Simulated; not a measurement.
# CdBr2, r2SCAN: a self-consistent calculation at fixed positions

Program: an electronic-structure code (development build), plane waves with its own PAW datasets. The cell is a known structure type with other elements put in, at an estimated volume. It was generated, and needn't be a real material.

## Input

Lengths are in Å, energies in eV and positions fractional. Keys for the starting density, mixing and convergence are left out.

```yaml
crystal:
  lattice:
    - [3.952937, 0.0, 0.0]
    - [-1.976469, 3.423347, 0.0]
    - [0.0, 0.0, 6.405414]
  atoms:
    - { symbol: Cd, position: [0.0, 0.0, 0.0] }
    - { symbol: Br, position: [0.33333, 0.66667, 0.25] }
    - { symbol: Br, position: [0.66667, 0.33333, 0.75] }
kpoints:
  mp_grid: { grid: [5, 5, 3], shift: [0.0, 0.0, 0.5] }
magnetization:
  spin_polarized: false
scf:
  occupations: { method: cold, width: 0.0173 }
  lower_state_search: "off"
hamiltonian:
  pseudopotentials: { kind: paw }
  xc: r2scan
basis:
  ecutwfc: 500
```

## Result

- Free energy: -13857.0793 eV per cell, -4619.0264 eV per atom (its zero depends on the PAW datasets)
- Energy extrapolated to zero smearing: -13857.0793 eV per cell
- Valence electrons: 34
- k-points at the start of the run: 12
- Spin: not polarised

Electrons near each atom are the smooth valence density's integral over a sphere (radii in Å: Cd 1.40, Br 1.40). The spheres may overlap, only waves up to 11 Å⁻¹ are summed, and the values aren't ionic charges.

| Atom | Electrons |
|---|---|
| Cd 1 | 18.56 |
| Br 2 | 6.10 |
| Br 3 | 6.10 |

Long-wave Fourier components of the smooth valence density, as the integral over the cell of the density times exp(-iG·r), in electrons:

| h k l | d, Å | Re | Im |
|---|---|---|---|
| 0 0 1 | 6.405 | 17.9 | 0.00 |
| 1 0 0 | 3.423 | 11.0 | 0.00 |
| 1 -1 0 | 3.423 | 11.0 | 0.00 |
| 0 1 0 | 3.423 | 11.0 | 0.00 |
| 0 0 2 | 3.203 | 7.59 | 0.00 |
| 1 0 1 | 3.019 | 8.42 | 0.00 |
| 1 0 -1 | 3.019 | 18.5 | 0.00 |
| 1 -1 1 | 3.019 | 18.5 | 0.00 |
| 1 -1 -1 | 3.019 | 8.42 | 0.00 |
| 0 1 1 | 3.019 | 18.5 | 0.00 |
| 0 1 -1 | 3.019 | 8.42 | 0.00 |
| 0 1 2 | 2.339 | 12.6 | 0.00 |
| 0 1 -2 | 2.339 | 12.5 | 0.00 |
| 1 0 2 | 2.339 | 12.5 | 0.00 |

This state isn't known to be the ground state.
